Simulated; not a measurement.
# Cr2O2Cl2, PBE +U: a self-consistent calculation at fixed positions

Program: an electronic-structure code (development build), plane waves with its own PAW datasets. The cell is a known structure type with other elements put in, then strained and with its atoms displaced. It was generated, and needn't be a real material.

## Input

Lengths are in Å, energies in eV and positions fractional. Keys for the starting density, mixing and convergence are left out.

```yaml
crystal:
  lattice:
    - [3.758829, -0.003255, 0.002215]
    - [-0.002724, 3.156215, 0.040066]
    - [0.004793, 0.103636, 8.242693]
  atoms:
    - { symbol: Cr, position: [0.263001, 0.241198, 0.100204] }
    - { symbol: Cr, position: [0.748995, 0.754045, 0.907191] }
    - { symbol: O, position: [0.238878, 0.766599, 0.973871] }
    - { symbol: O, position: [0.747808, 0.253803, 0.038003] }
    - { symbol: Cl, position: [0.253174, 0.756025, 0.315949] }
    - { symbol: Cl, position: [0.736197, 0.253764, 0.687831] }
kpoints:
  mp_grid: { grid: [5, 6, 3], shift: [0.0, 0.0, 0.5] }
magnetization:
  spin_polarized: true
scf:
  occupations: { method: fermi_dirac }
hamiltonian:
  pseudopotentials: { kind: paw }
  xc: pbe
  hubbard:
    projectors: all-electron-ortho-atomic
    sites: [{ species: Cr, l: d, u_eff: 5.9 }]
basis:
  ecutwfc: 420
```

## Result

- Free energy: -10046.5278 eV per cell, -1674.4213 eV per atom (its zero depends on the PAW datasets)
- Energy extrapolated to zero smearing: -10046.5278 eV per cell
- Valence electrons: 54
- k-points at the start of the run: 46
- Spin: collinear
- Total spin moment of the cell: about 6.0 μB

Electrons near each atom are the smooth valence density's integral over a sphere (radii in Å: Cr 1.40, O 0.95, Cl 1.28). The spheres may overlap, only waves up to 11 Å⁻¹ are summed, and the values aren't ionic charges. The spin moments are the program's own, from other spheres that don't overlap.

| Atom | Electrons | Spin moment, μB |
|---|---|---|
| Cr 1 | 14.24 | 2.38 |
| Cr 2 | 14.08 | 2.44 |
| O 3 | 5.90 | -0.06 |
| O 4 | 5.89 | -0.06 |
| Cl 5 | 6.27 | -0.05 |
| Cl 6 | 6.26 | -0.06 |

Long-wave Fourier components of the smooth valence density, as its integral over the cell times exp(-iG·r), in electrons:

| h k l | d, Å | Re | Im |
|---|---|---|---|
| 0 0 1 | 8.241 | 27.6 | -0.86 |
| 0 0 2 | 4.120 | 10.3 | -0.91 |
| 1 0 0 | 3.759 | -1.12 | 0.02 |
| 1 0 1 | 3.421 | -17.2 | 0.59 |
| 1 0 -1 | 3.418 | 16.7 | 0.06 |
| 0 1 0 | 3.155 | 1.22 | -0.01 |
| 0 1 1 | 2.972 | -4.87 | -0.05 |
| 0 1 -1 | 2.922 | 6.77 | 0.47 |
| 1 0 2 | 2.779 | -8.54 | 1.33 |
| 1 0 -2 | 2.775 | 8.98 | -0.45 |
| 0 0 3 | 2.747 | 8.42 | -0.69 |
| 0 1 2 | 2.536 | -21.8 | 1.09 |
| 0 1 -2 | 2.475 | 22.2 | 0.94 |
| 1 -1 0 | 2.419 | 3.45 | -1.97 |

This state isn't known to be the ground state.
